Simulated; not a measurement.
# Ge2Cl6Rb2, r2SCAN: a self-consistent calculation at fixed positions

Program: an electronic-structure code (development build), plane waves with its own PAW datasets. The cell is a slab in vacuum. It was generated, and needn't be a real material.

## Input

Lengths are in Å, energies in eV and positions fractional. Keys for the starting density, mixing and convergence are left out.

```yaml
crystal:
  lattice:
    - [8.007962, 0.0, 0.0]
    - [-1.460675, 8.925625, 0.0]
    - [0.0, 0.0, 13.674765]
  atoms:
    - { symbol: Ge, position: [0.059372, 0.427098, 0.146058] }
    - { symbol: Ge, position: [0.775972, 0.066927, 0.26224] }
    - { symbol: Cl, position: [0.118456, 0.270138, 0.017629] }
    - { symbol: Cl, position: [0.852737, 0.828933, 0.066082] }
    - { symbol: Cl, position: [0.22723, 0.325544, 0.260419] }
    - { symbol: Cl, position: [0.557982, 0.874145, 0.30295] }
    - { symbol: Cl, position: [0.616477, 0.165666, 0.147194] }
    - { symbol: Cl, position: [0.278249, 0.619989, 0.106595] }
    - { symbol: Rb, position: [0.617081, 0.528842, 0.225533] }
    - { symbol: Rb, position: [0.224079, 0.961399, 0.17877] }
kpoints:
  mp_grid: { grid: [3, 2, 1], shift: [0.0, 0.5, 0.0] }
magnetization:
  spin_polarized: false
scf:
  occupations: { method: fermi_dirac }
  lower_state_search: "off"
hamiltonian:
  pseudopotentials: { kind: paw }
  xc: r2scan
basis:
  ecutwfc: 500
```

## Result

- Free energy: -21675.2661 eV per cell, -2167.5266 eV per atom (its zero depends on the PAW datasets)
- Energy extrapolated to zero smearing: -21675.2657 eV per cell
- Valence electrons: 88
- k-points at the start of the run: 3
- Spin: not polarised

Electrons near each atom are the smooth valence density's integral over a sphere (radii in Å: Ge 1.40, Cl 1.28, Rb 1.40). The spheres may overlap, only waves up to 11 Å⁻¹ are summed, and the values aren't ionic charges.

| Atom | Electrons |
|---|---|
| Ge 1 | 12.71 |
| Ge 2 | 12.53 |
| Cl 3 | 6.18 |
| Cl 4 | 6.11 |
| Cl 5 | 6.24 |
| Cl 6 | 6.21 |
| Cl 7 | 6.19 |
| Cl 8 | 6.22 |
| Rb 9 | 7.43 |
| Rb 10 | 7.43 |

Long-wave Fourier components of the smooth valence density, as its integral over the cell times exp(-iG·r), in electrons:

| h k l | d, Å | Re | Im |
|---|---|---|---|
| 0 0 1 | 13.675 | 32.4 | -66.5 |
| 0 1 0 | 8.926 | 2.55 | -10.8 |
| 1 0 0 | 7.903 | 7.48 | 0.23 |
| 0 1 1 | 7.474 | -15.0 | -7.91 |
| 0 1 -1 | 7.474 | 1.38 | -0.13 |
| 1 0 1 | 6.842 | 17.0 | -8.37 |
| 1 0 -1 | 6.842 | 9.03 | -8.00 |
| 0 0 2 | 6.837 | -28.3 | -31.7 |
| 1 -1 0 | 6.457 | -2.82 | 27.0 |
| 1 -1 1 | 5.839 | 18.9 | 11.2 |
| 1 -1 -1 | 5.839 | -20.1 | 0.40 |
| 1 1 0 | 5.493 | -10.6 | 7.71 |
| 0 1 2 | 5.428 | -9.72 | 16.7 |
| 0 1 -2 | 5.428 | -3.97 | -4.38 |

This state isn't known to be the ground state.
